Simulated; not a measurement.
# ReAl2O6Br, a composed functional: a self-consistent calculation at fixed positions

Program: an electronic-structure code (development build), plane waves with its own PAW datasets. The cell is a known structure type with other elements put in, at an estimated volume. It was generated, and needn't be a real material.

## Input

Lengths are in Å, energies in eV and positions fractional. Keys for the starting density, mixing and convergence are left out.

```yaml
crystal:
  lattice:
    - [5.159713, 0.0, 0.0]
    - [-2.579857, 4.468446, 0.0]
    - [0.0, 0.0, 7.240441]
  atoms:
    - { symbol: Re, position: [0.0, 0.0, 0.0] }
    - { symbol: Al, position: [0.3333, 0.6667, 0.0] }
    - { symbol: Al, position: [0.6667, 0.3333, 0.0] }
    - { symbol: O, position: [0.0, 0.63615, 0.1334] }
    - { symbol: O, position: [0.36385, 0.36385, 0.1334] }
    - { symbol: O, position: [0.63615, 0.0, 0.1334] }
    - { symbol: O, position: [0.36385, 0.0, 0.8666] }
    - { symbol: O, position: [0.63615, 0.63615, 0.8666] }
    - { symbol: O, position: [0.0, 0.36385, 0.8666] }
    - { symbol: Br, position: [0.0, 0.0, 0.5] }
kpoints:
  mp_grid: { grid: [2, 2, 2], shift: [0, 0, 0] }
magnetization:
  spin_polarized: false
scf:
  occupations: { method: gaussian, width: 0.1626 }
hamiltonian:
  pseudopotentials: { kind: paw }
  xc:
    exchange: pbe
    correlation: pbe
    exx: [{ coeff: 0.235, omega: 0.585 }, { coeff: 0.129 }]
basis:
  ecutwfc: 420
```

## Result

The hybrid ran on the mesh above. Its free energy and density were then corrected to a 4×4×3 mesh, by adding the change that a PBE run showed between the two meshes.

- Free energy: -18130.7202 eV per cell, -1813.0720 eV per atom (its zero depends on the PAW datasets)
- Valence electrons: 64
- k-points at the start of the run: 6
- Spin: not polarised

Electrons near each atom are the smooth valence density's integral over a sphere (radii in Å: Re 1.40, Al 1.40, O 0.95, Br 1.40). The spheres may overlap, only waves up to 11 Å⁻¹ are summed, and the values aren't ionic charges.

| Atom | Electrons |
|---|---|
| Re 1 | 13.36 |
| Al 2 | 3.83 |
| Al 3 | 3.83 |
| O 4 | 5.71 |
| O 5 | 5.71 |
| O 6 | 5.71 |
| O 7 | 5.71 |
| O 8 | 5.71 |
| O 9 | 5.71 |
| Br 10 | 5.75 |

Long-wave Fourier components of the smooth valence density, as its integral over the cell times exp(-iG·r), in electrons:

| h k l | d, Å | Re | Im |
|---|---|---|---|
| 0 0 1 | 7.240 | 34.1 | 0.00 |
| 0 1 0 | 4.468 | 10.7 | 0.00 |
| 1 0 0 | 4.468 | 10.7 | 0.00 |
| 1 -1 0 | 4.468 | 10.7 | 0.00 |
| 0 1 1 | 3.803 | 2.74 | 0.00 |
| 0 1 -1 | 3.803 | 2.76 | 0.00 |
| 1 0 1 | 3.803 | 2.74 | 0.00 |
| 1 0 -1 | 3.803 | 2.76 | 0.00 |
| 1 -1 1 | 3.803 | 2.72 | 0.00 |
| 1 -1 -1 | 3.803 | 2.72 | 0.00 |
| 0 0 2 | 3.620 | 11.8 | 0.00 |
| 0 1 2 | 2.813 | 9.81 | 0.00 |
| 0 1 -2 | 2.813 | 9.79 | 0.00 |
| 1 0 2 | 2.813 | 9.81 | 0.00 |

This state isn't known to be the ground state.
